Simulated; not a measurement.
# Dy4Ni4Pb2, PBE: a self-consistent calculation at fixed positions

Program: an electronic-structure code (development build), plane waves with its own PAW datasets. The cell is a known structure type with other elements put in, at an estimated volume. It was generated, and needn't be a real material.

## Input

Lengths are in Å, energies in eV and positions fractional. Keys for the starting density, mixing and convergence are left out.

```yaml
crystal:
  lattice:
    - [7.71214031, 0.0, 0.0]
    - [0.0, 7.71214031, 0.0]
    - [0.0, 0.0, 3.6140316]
  atoms:
    - { symbol: Dy, position: [0.1692, 0.6692, 0.5], spin: 5.0 }
    - { symbol: Dy, position: [0.3308, 0.1692, 0.5], spin: 5.0 }
    - { symbol: Dy, position: [0.8308, 0.3308, 0.5], spin: 5.0 }
    - { symbol: Dy, position: [0.6692, 0.8308, 0.5], spin: 5.0 }
    - { symbol: Ni, position: [0.3711, 0.8711, 0.0], spin: 2.0 }
    - { symbol: Ni, position: [0.1289, 0.3711, 0.0], spin: 2.0 }
    - { symbol: Ni, position: [0.6289, 0.1289, 0.0], spin: 2.0 }
    - { symbol: Ni, position: [0.8711, 0.6289, 0.0], spin: 2.0 }
    - { symbol: Pb, position: [0.0, 0.0, 0.0] }
    - { symbol: Pb, position: [0.5, 0.5, 0.0] }
kpoints:
  mp_grid: { grid: [3, 3, 5], shift: [0.5, 0.5, 0.5] }
magnetization:
  spin_polarized: true
scf:
  occupations: { method: fermi_dirac }
hamiltonian:
  pseudopotentials: { kind: paw }
  xc: pbe
basis:
  ecutwfc: 420
```

## Result

- Free energy: -89597.4374 eV per cell, -8959.7437 eV per atom (its zero depends on the PAW datasets)
- Energy extrapolated to zero smearing: -89597.0627 eV per cell
- Valence electrons: 180
- k-points at the start of the run: 23 (the crystal's symmetry wasn't imposed)
- Spin: collinear
- Total spin moment of the cell: about 19.4 μB

Electrons near each atom are the smooth valence density's integral over a sphere (radii in Å: Dy 1.40, Ni 1.38, Pb 1.40). The spheres may overlap, only waves up to 11 Å⁻¹ are summed, and the values aren't ionic charges. The spin moments are the program's own, from other spheres that don't overlap.

| Atom | Electrons | Spin moment, μB |
|---|---|---|
| Dy 1 | 17.80 | 4.71 |
| Dy 2 | 17.80 | 4.71 |
| Dy 3 | 17.80 | 4.71 |
| Dy 4 | 17.80 | 4.71 |
| Ni 5 | 17.51 | 0.07 |
| Ni 6 | 17.51 | 0.07 |
| Ni 7 | 17.51 | 0.07 |
| Ni 8 | 17.51 | 0.07 |
| Pb 9 | 12.12 | 0.00 |
| Pb 10 | 12.12 | 0.00 |

Long-wave Fourier components of the smooth valence density, as the integral over the cell of the density times exp(-iG·r), in electrons:

| h k l | d, Å | Re | Im |
|---|---|---|---|
| 1 1 0 | 5.453 | -24.6 | 0.00 |
| 1 -1 0 | 5.453 | -24.6 | 0.00 |
| 0 2 0 | 3.856 | -15.1 | 0.00 |
| 2 0 0 | 3.856 | -15.1 | 0.00 |
| 0 0 1 | 3.614 | 20.3 | 0.00 |
| 1 2 0 | 3.449 | 1.08 | 0.00 |
| 1 -2 0 | 3.449 | -1.08 | 0.00 |
| 2 1 0 | 3.449 | -1.08 | 0.00 |
| 2 -1 0 | 3.449 | 1.08 | 0.00 |
| 1 1 1 | 3.013 | 0.97 | 0.00 |
| 1 1 -1 | 3.013 | 0.97 | 0.00 |
| 1 -1 1 | 3.013 | 0.97 | 0.00 |
| 1 -1 -1 | 3.013 | 0.97 | 0.00 |
| 2 2 0 | 2.727 | 26.7 | 0.00 |

This state isn't known to be the ground state. An open f shell has many self-consistent states, and a run often ends in a higher one.
